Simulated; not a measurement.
# F6MoNa, PBE: a self-consistent calculation at fixed positions

Program: an electronic-structure code (development build), plane waves with its own PAW datasets. The cell is disordered. It was generated, and needn't be a real material.

## Input

Lengths are in Å, energies in eV and positions fractional. Keys for the starting density, mixing and convergence are left out.

```yaml
crystal:
  lattice:
    - [5.033423, 0.47165, -0.013553]
    - [-0.418067, 5.917834, 1.055338]
    - [-1.028766, 0.003347, 4.679474]
  atoms:
    - { symbol: F, position: [0.5911, 0.525118, 0.01973] }
    - { symbol: F, position: [0.74177, 0.626985, 0.576676] }
    - { symbol: F, position: [0.10512, 0.649951, 0.854004] }
    - { symbol: F, position: [0.7759, 0.283628, 0.611456] }
    - { symbol: F, position: [0.975245, 0.978787, 0.798759] }
    - { symbol: F, position: [0.417838, 0.809425, 0.672119] }
    - { symbol: Mo, position: [0.235978, 0.437635, 0.433485] }
    - { symbol: Na, position: [0.593714, 0.038491, 0.149008] }
kpoints:
  mp_grid: { grid: [4, 3, 4], shift: [0.0, 0.5, 0.0] }
magnetization:
  spin_polarized: false
scf:
  occupations: { method: fermi_dirac }
  lower_state_search: "off"
hamiltonian:
  pseudopotentials: { kind: paw }
  xc: pbe
basis:
  ecutwfc: 420
```

## Result

- Free energy: -11276.7852 eV per cell, -1409.5981 eV per atom (its zero depends on the PAW datasets)
- Energy extrapolated to zero smearing: -11276.5292 eV per cell
- Valence electrons: 65
- k-points at the start of the run: 26
- Spin: not polarised

Electrons near each atom are the smooth valence density's integral over a sphere (radii in Å: F 0.96, Mo 1.40, Na 1.40). The spheres may overlap, only waves up to 11 Å⁻¹ are summed, and the values aren't ionic charges.

| Atom | Electrons |
|---|---|
| F 1 | 6.50 |
| F 2 | 6.45 |
| F 3 | 6.45 |
| F 4 | 6.49 |
| F 5 | 6.47 |
| F 6 | 6.48 |
| Mo 7 | 11.64 |
| Na 8 | 8.05 |

Long-wave Fourier components of the smooth valence density, as the integral over the cell of the density times exp(-iG·r), in electrons:

| h k l | d, Å | Re | Im |
|---|---|---|---|
| 0 1 0 | 5.907 | -10.2 | 5.58 |
| 1 0 0 | 4.925 | -4.42 | 4.01 |
| 0 0 1 | 4.587 | -6.14 | 12.7 |
| 0 1 1 | 4.026 | -1.18 | 5.28 |
| 1 1 0 | 3.910 | 3.88 | 4.60 |
| 1 0 -1 | 3.810 | -0.64 | -6.86 |
| 1 -1 0 | 3.667 | -4.40 | 6.52 |
| 1 -1 -1 | 3.380 | -4.49 | -6.29 |
| 0 1 -1 | 3.321 | 18.1 | 3.44 |
| 1 1 -1 | 3.050 | -3.08 | -7.48 |
| 1 0 1 | 3.034 | -3.84 | 12.3 |
| 0 2 0 | 2.954 | 11.0 | -2.55 |
| 1 1 1 | 2.907 | 13.4 | 16.0 |
| 0 2 1 | 2.740 | 9.71 | -19.1 |

This state isn't known to be the ground state.
